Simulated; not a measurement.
# Sn2O2Yb6, PBE: a self-consistent calculation at fixed positions

Program: an electronic-structure code (development build), plane waves with its own PAW datasets. The cell matches entry 1535981 of the Crystallography Open Database, at 1.047 times its volume per atom.

## Input

Lengths are in Å, energies in eV and positions fractional. Keys for the starting density, mixing and convergence are left out.

```yaml
crystal:
  lattice:
    - [4.91095797, 4.91095797, 0.0]
    - [4.91095797, -4.91095797, 0.0]
    - [0.0, 0.0, 4.91095797]
  atoms:
    - { symbol: Sn, position: [0.0, 0.0, 0.0] }
    - { symbol: Sn, position: [0.5, 0.5, 0.0] }
    - { symbol: O, position: [0.0, 0.5, 0.5] }
    - { symbol: O, position: [0.5, 0.0, 0.5] }
    - { symbol: Yb, position: [0.25, 0.75, 0.5] }
    - { symbol: Yb, position: [0.75, 0.25, 0.5] }
    - { symbol: Yb, position: [0.25, 0.25, 0.5] }
    - { symbol: Yb, position: [0.75, 0.75, 0.5] }
    - { symbol: Yb, position: [0.0, 0.5, 0.0] }
    - { symbol: Yb, position: [0.5, 0.0, 0.0] }
kpoints:
  mp_grid: { grid: [3, 3, 4], shift: [0.0, 0.0, 0.5] }
magnetization:
  spin_polarized: true
scf:
  occupations: { method: fermi_dirac }
hamiltonian:
  pseudopotentials: { kind: paw }
  xc: pbe
basis:
  ecutwfc: 420
```

## Result

- Free energy: -95963.8588 eV per cell, -9596.3859 eV per atom (its zero depends on the PAW datasets)
- Energy extrapolated to zero smearing: -95963.7168 eV per cell
- Valence electrons: 184
- k-points at the start of the run: 6
- Spin: collinear, with every site's spin moment under 0.01 μB

Electrons near each atom are the smooth valence density's integral over a sphere (radii in Å: Sn 1.40, O 0.95, Yb 1.40). The spheres may overlap, only waves up to 11 Å⁻¹ are summed, and the values aren't ionic charges.

| Atom | Electrons |
|---|---|
| Sn 1 | 12.27 |
| Sn 2 | 12.27 |
| O 3 | 5.64 |
| O 4 | 5.64 |
| Yb 5 | 22.07 |
| Yb 6 | 22.07 |
| Yb 7 | 22.07 |
| Yb 8 | 22.07 |
| Yb 9 | 22.07 |
| Yb 10 | 22.07 |

Long-wave Fourier components of the smooth valence density, as its integral over the cell times exp(-iG·r), in electrons:

| h k l | d, Å | Re | Im |
|---|---|---|---|
| 0 0 1 | 4.911 | -28.9 | 0.00 |
| 1 1 0 | 4.911 | -28.9 | 0.00 |
| 1 -1 0 | 4.911 | -28.9 | 0.00 |
| 0 2 0 | 3.473 | -7.48 | 0.00 |
| 1 1 1 | 3.473 | -7.48 | 0.00 |
| 1 1 -1 | 3.473 | -7.48 | 0.00 |
| 1 -1 1 | 3.473 | -7.48 | 0.00 |
| 1 -1 -1 | 3.473 | -7.48 | 0.00 |
| 2 0 0 | 3.473 | -7.48 | 0.00 |
| 0 2 1 | 2.835 | 102 | 0.00 |
| 0 2 -1 | 2.835 | 102 | 0.00 |
| 2 0 1 | 2.835 | 102 | 0.00 |
| 2 0 -1 | 2.835 | 102 | 0.00 |
| 0 0 2 | 2.455 | 108 | 0.00 |

This state isn't known to be the ground state.
